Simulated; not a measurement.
# SmO6MoBa2, r2SCAN: a self-consistent calculation at fixed positions

Program: an electronic-structure code (development build), plane waves with its own PAW datasets. The cell matches entry 4002377 of the Crystallography Open Database, at 1.048 times its volume per atom.

## Input

Lengths are in Å, energies in eV and positions fractional. Keys for the starting density, mixing and convergence are left out.

```yaml
crystal:
  lattice:
    - [0.0, 6.084926, 0.0]
    - [6.084926, 0.0, 0.0]
    - [3.042463, 3.042463, -4.317835]
  atoms:
    - { symbol: Sm, position: [0.5, 0.5, 0.0] }
    - { symbol: O, position: [0.232, 0.232, 0.536] }
    - { symbol: O, position: [0.768, 0.768, 0.464] }
    - { symbol: Mo, position: [0.0, 0.0, 0.0] }
    - { symbol: Ba, position: [0.75, 0.25, 0.5] }
    - { symbol: Ba, position: [0.25, 0.75, 0.5] }
    - { symbol: O, position: [0.2341, 0.2341, 0.0] }
    - { symbol: O, position: [0.2341, 0.7659, 0.0] }
    - { symbol: O, position: [0.7659, 0.7659, 0.0] }
    - { symbol: O, position: [0.7659, 0.2341, 0.0] }
kpoints:
  mp_grid: { grid: [4, 4, 4], shift: [0.0, 0.0, 0.0] }
magnetization:
  spin_polarized: false
scf:
  occupations: { method: fermi_dirac }
  lower_state_search: standard
hamiltonian:
  pseudopotentials: { kind: paw }
  xc: r2scan
basis:
  ecutwfc: 500
```

## Result

- Free energy: -28575.2141 eV per cell, -2857.5214 eV per atom (its zero depends on the PAW datasets)
- Energy extrapolated to zero smearing: -28575.0880 eV per cell
- Valence electrons: 86
- k-points at the start of the run: 13
- Spin: not polarised

Electrons near each atom are the smooth valence density's integral over a sphere (radii in Å: Sm 1.40, O 0.95, Mo 1.40, Ba 1.40). The spheres may overlap, only waves up to 11 Å⁻¹ are summed, and the values aren't ionic charges.

| Atom | Electrons |
|---|---|
| Sm 1 | 13.88 |
| O 2 | 5.69 |
| O 3 | 5.69 |
| Mo 4 | 13.02 |
| Ba 5 | 7.31 |
| Ba 6 | 7.31 |
| O 7 | 5.69 |
| O 8 | 5.69 |
| O 9 | 5.69 |
| O 10 | 5.69 |

Long-wave Fourier components of the smooth valence density, as its integral over the cell times exp(-iG·r), in electrons:

| h k l | d, Å | Re | Im |
|---|---|---|---|
| 0 1 0 | 4.974 | 1.89 | 0.00 |
| 0 1 1 | 4.974 | 1.89 | 0.00 |
| 1 0 0 | 4.974 | 1.89 | 0.00 |
| 1 0 1 | 4.974 | 1.89 | 0.00 |
| 0 0 1 | 4.318 | 21.1 | 0.00 |
| 1 1 1 | 4.303 | 21.0 | 0.00 |
| 1 -1 0 | 4.303 | 21.0 | 0.00 |
| 1 1 0 | 3.048 | 14.6 | 0.00 |
| 1 1 2 | 3.048 | 14.6 | 0.00 |
| 1 -1 1 | 3.048 | 14.6 | 0.00 |
| 1 -1 -1 | 3.048 | 14.6 | 0.00 |
| 0 2 1 | 3.042 | 14.5 | 0.00 |
| 2 0 1 | 3.042 | 14.5 | 0.00 |
| 0 1 2 | 2.602 | -2.19 | 0.00 |

This state isn't known to be the ground state.
